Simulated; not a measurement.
# Sr2Re2Sb2, r2SCAN: a self-consistent calculation at fixed positions

Program: an electronic-structure code (development build), plane waves with its own PAW datasets. The cell is a known structure type with other elements put in, at an estimated volume. It was generated, and needn't be a real material.

## Input

Lengths are in Å, energies in eV and positions fractional. Keys for the starting density, mixing and convergence are left out.

```yaml
crystal:
  lattice:
    - [4.273276, 0.0, 0.0]
    - [0.0, 4.273276, 0.0]
    - [0.0, 0.0, 8.261081]
  atoms:
    - { symbol: Sr, position: [0.0, 0.5, 0.2] }
    - { symbol: Sr, position: [0.5, 0.0, 0.8] }
    - { symbol: Re, position: [0.0, 0.0, 0.0] }
    - { symbol: Re, position: [0.5, 0.5, 0.0] }
    - { symbol: Sb, position: [0.0, 0.5, 0.7] }
    - { symbol: Sb, position: [0.5, 0.0, 0.3] }
kpoints:
  mp_grid: { grid: [4, 4, 2], shift: [0.0, 0.0, 0.5] }
magnetization:
  spin_polarized: false
scf:
  occupations: { method: fermi_dirac }
  lower_state_search: "off"
hamiltonian:
  pseudopotentials: { kind: paw }
  xc: r2scan
basis:
  ecutwfc: 500
```

## Result

- Free energy: -41861.6753 eV per cell, -6976.9459 eV per atom (its zero depends on the PAW datasets)
- Energy extrapolated to zero smearing: -41861.5293 eV per cell
- Valence electrons: 80
- k-points at the start of the run: 6
- Spin: not polarised

Electrons near each atom are the smooth valence density's integral over a sphere (radii in Å: Sr 1.40, Re 1.40, Sb 1.40). The spheres may overlap, only waves up to 11 Å⁻¹ are summed, and the values aren't ionic charges.

| Atom | Electrons |
|---|---|
| Sr 1 | 8.58 |
| Sr 2 | 8.58 |
| Re 3 | 13.67 |
| Re 4 | 13.67 |
| Sb 5 | 13.05 |
| Sb 6 | 13.05 |

Long-wave Fourier components of the smooth valence density, as its integral over the cell times exp(-iG·r), in electrons:

| h k l | d, Å | Re | Im |
|---|---|---|---|
| 0 0 1 | 8.261 | 24.5 | 0.00 |
| 0 0 2 | 4.130 | -6.64 | 0.00 |
| 0 1 1 | 3.796 | 0.00 | -8.71 |
| 0 1 -1 | 3.796 | 0.00 | 8.71 |
| 1 0 1 | 3.796 | 0.00 | 8.71 |
| 1 0 -1 | 3.796 | 0.00 | -8.71 |
| 1 1 0 | 3.022 | -10.4 | 0.00 |
| 1 -1 0 | 3.022 | -10.4 | 0.00 |
| 0 1 2 | 2.970 | 0.00 | 15.8 |
| 0 1 -2 | 2.970 | 0.00 | -15.8 |
| 1 0 2 | 2.970 | 0.00 | -15.8 |
| 1 0 -2 | 2.970 | 0.00 | 15.8 |
| 1 1 1 | 2.838 | 18.0 | 0.00 |
| 1 1 -1 | 2.838 | 18.0 | 0.00 |

This state isn't known to be the ground state.
